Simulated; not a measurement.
# Er2Ru2Al8, a composed functional: a self-consistent calculation at fixed positions

Program: an electronic-structure code (development build), plane waves with its own PAW datasets. The cell is a known structure type with other elements put in, at an estimated volume. It was generated, and needn't be a real material.

## Input

Lengths are in Å, energies in eV and positions fractional. Keys for the starting density, mixing and convergence are left out.

```yaml
crystal:
  lattice:
    - [4.131146, 0.0, 0.0]
    - [2.065573, -7.860153, 0.0]
    - [0.0, 0.0, -6.668671]
  atoms:
    - { symbol: Er, position: [0.38404, 0.23192, 0.75] }
    - { symbol: Er, position: [0.61596, 0.76808, 0.25] }
    - { symbol: Ru, position: [0.72547, 0.54906, 0.75] }
    - { symbol: Ru, position: [0.27453, 0.45094, 0.25] }
    - { symbol: Al, position: [0.19004, 0.61992, 0.9473] }
    - { symbol: Al, position: [0.80996, 0.38008, 0.4473] }
    - { symbol: Al, position: [0.80996, 0.38008, 0.0527] }
    - { symbol: Al, position: [0.19004, 0.61992, 0.5527] }
    - { symbol: Al, position: [0.578, 0.844, 0.75] }
    - { symbol: Al, position: [0.422, 0.156, 0.25] }
    - { symbol: Al, position: [0.0, 0.0, 0.0] }
    - { symbol: Al, position: [0.0, 0.0, 0.5] }
kpoints:
  mp_grid: { grid: [5, 3, 3], shift: [0.5, 0.0, 0.5] }
magnetization:
  spin_polarized: false
scf:
  occupations: { method: fermi_dirac }
  lower_state_search: "off"
hamiltonian:
  pseudopotentials: { kind: paw }
  xc: { exchange: b88, correlation: pbe }
basis:
  ecutwfc: 420
```

## Result

- Free energy: -40352.4560 eV per cell, -3362.7047 eV per atom (its zero depends on the PAW datasets)
- Energy extrapolated to zero smearing: -40351.8476 eV per cell
- Valence electrons: 100
- k-points at the start of the run: 16
- Spin: not polarised

Electrons near each atom are the smooth valence density's integral over a sphere (radii in Å: Er 1.40, Ru 1.40, Al 1.40). The spheres may overlap, only waves up to 11 Å⁻¹ are summed, and the values aren't ionic charges.

| Atom | Electrons |
|---|---|
| Er 1 | 20.03 |
| Er 2 | 20.03 |
| Ru 3 | 15.65 |
| Ru 4 | 15.65 |
| Al 5 | 2.47 |
| Al 6 | 2.47 |
| Al 7 | 2.47 |
| Al 8 | 2.47 |
| Al 9 | 2.24 |
| Al 10 | 2.24 |
| Al 11 | 1.96 |
| Al 12 | 1.96 |

Long-wave Fourier components of the smooth valence density, as its integral over the cell times exp(-iG·r), in electrons:

| h k l | d, Å | Re | Im |
|---|---|---|---|
| 0 1 0 | 7.860 | -23.2 | 0.00 |
| 0 1 1 | 5.085 | 24.4 | 0.00 |
| 0 1 -1 | 5.085 | -24.4 | 0.00 |
| 1 0 0 | 3.995 | -27.0 | 0.00 |
| 1 1 0 | 3.995 | -27.0 | 0.00 |
| 0 2 0 | 3.930 | -11.7 | 0.00 |
| 1 0 1 | 3.427 | -0.40 | 0.00 |
| 1 0 -1 | 3.427 | 0.40 | 0.00 |
| 1 1 1 | 3.427 | 0.40 | 0.00 |
| 1 1 -1 | 3.427 | -0.40 | 0.00 |
| 0 2 1 | 3.386 | 19.2 | 0.00 |
| 0 2 -1 | 3.386 | -19.2 | 0.00 |
| 0 0 2 | 3.334 | -50.0 | 0.00 |
| 1 2 0 | 3.244 | 25.5 | 0.00 |

This state isn't known to be the ground state.
